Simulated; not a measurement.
# F2S2Er2, RPBE: a self-consistent calculation at fixed positions

Program: an electronic-structure code (development build), plane waves with its own PAW datasets. The cell is a slab in vacuum. It was generated, and needn't be a real material.

## Input

Lengths are in Å, energies in eV and positions fractional. Keys for the starting density, mixing and convergence are left out.

```yaml
crystal:
  lattice:
    - [5.224091, 0.0, 0.0]
    - [-0.039014, 6.717412, 0.0]
    - [0.0, 0.0, 18.22683403]
  atoms:
    - { symbol: F, position: [0.599066, 0.012424, 0.53365461] }
    - { symbol: F, position: [0.082649, 0.998772, 0.52520595] }
    - { symbol: S, position: [0.350342, 0.648336, 0.46805003] }
    - { symbol: S, position: [0.860851, 0.343123, 0.47402048] }
    - { symbol: Er, position: [0.389416, 0.252698, 0.46634539], spin: 3.0 }
    - { symbol: Er, position: [0.854647, 0.758125, 0.46817265], spin: -3.0 }
kpoints:
  mp_grid: { grid: [4, 3, 1], shift: [0.0, 0.0, 0.0] }
magnetization:
  spin_polarized: true
scf:
  occupations: { method: fermi_dirac, width: 0.0514 }
hamiltonian:
  pseudopotentials: { kind: paw }
  xc: rpbe
efield:
  axis: 3
  dipole_correction: true
basis:
  ecutwfc: 420
```

## Result

- Free energy: -27636.5059 eV per cell, -4606.0843 eV per atom (its zero depends on the PAW datasets)
- Energy extrapolated to zero smearing: -27636.4888 eV per cell
- Valence electrons: 70
- k-points at the start of the run: 7
- Spin: collinear
- Total spin moment of the cell: about -0.1 μB

Electrons near each atom are the smooth valence density's integral over a sphere (radii in Å: F 0.96, S 1.32, Er 1.40). The spheres may overlap, only waves up to 11 Å⁻¹ are summed, and the values aren't ionic charges. The spin moments are the program's own, from other spheres that don't overlap.

| Atom | Electrons | Spin moment, μB |
|---|---|---|
| F 1 | 6.67 | 0.00 |
| F 2 | 6.67 | -0.01 |
| S 3 | 5.34 | -0.02 |
| S 4 | 5.32 | 0.00 |
| Er 5 | 19.83 | 2.66 |
| Er 6 | 19.78 | -2.65 |

Long-wave Fourier components of the smooth valence density, as the integral over the cell of the density times exp(-iG·r), in electrons:

| h k l | d, Å | Re | Im |
|---|---|---|---|
| 0 0 1 | 18.227 | -67.7 | -8.24 |
| 0 0 2 | 9.113 | 61.1 | 15.3 |
| 0 1 0 | 6.717 | 8.08 | -0.65 |
| 0 1 1 | 6.303 | -7.98 | 4.30 |
| 0 1 -1 | 6.303 | -8.02 | -3.06 |
| 0 0 3 | 6.076 | -51.4 | -20.5 |
| 0 1 2 | 5.407 | 7.70 | -7.41 |
| 0 1 -2 | 5.407 | 7.77 | 6.38 |
| 1 0 0 | 5.224 | -2.30 | 3.13 |
| 1 0 1 | 5.022 | 2.07 | -2.50 |
| 1 0 -1 | 5.022 | 2.17 | -3.63 |
| 0 0 4 | 4.557 | 40.0 | 23.3 |
| 1 0 2 | 4.532 | -1.58 | 1.80 |
| 1 0 -2 | 4.532 | -1.68 | 3.92 |

This state isn't known to be the ground state. An open f shell has many self-consistent states, and a run often ends in a higher one.
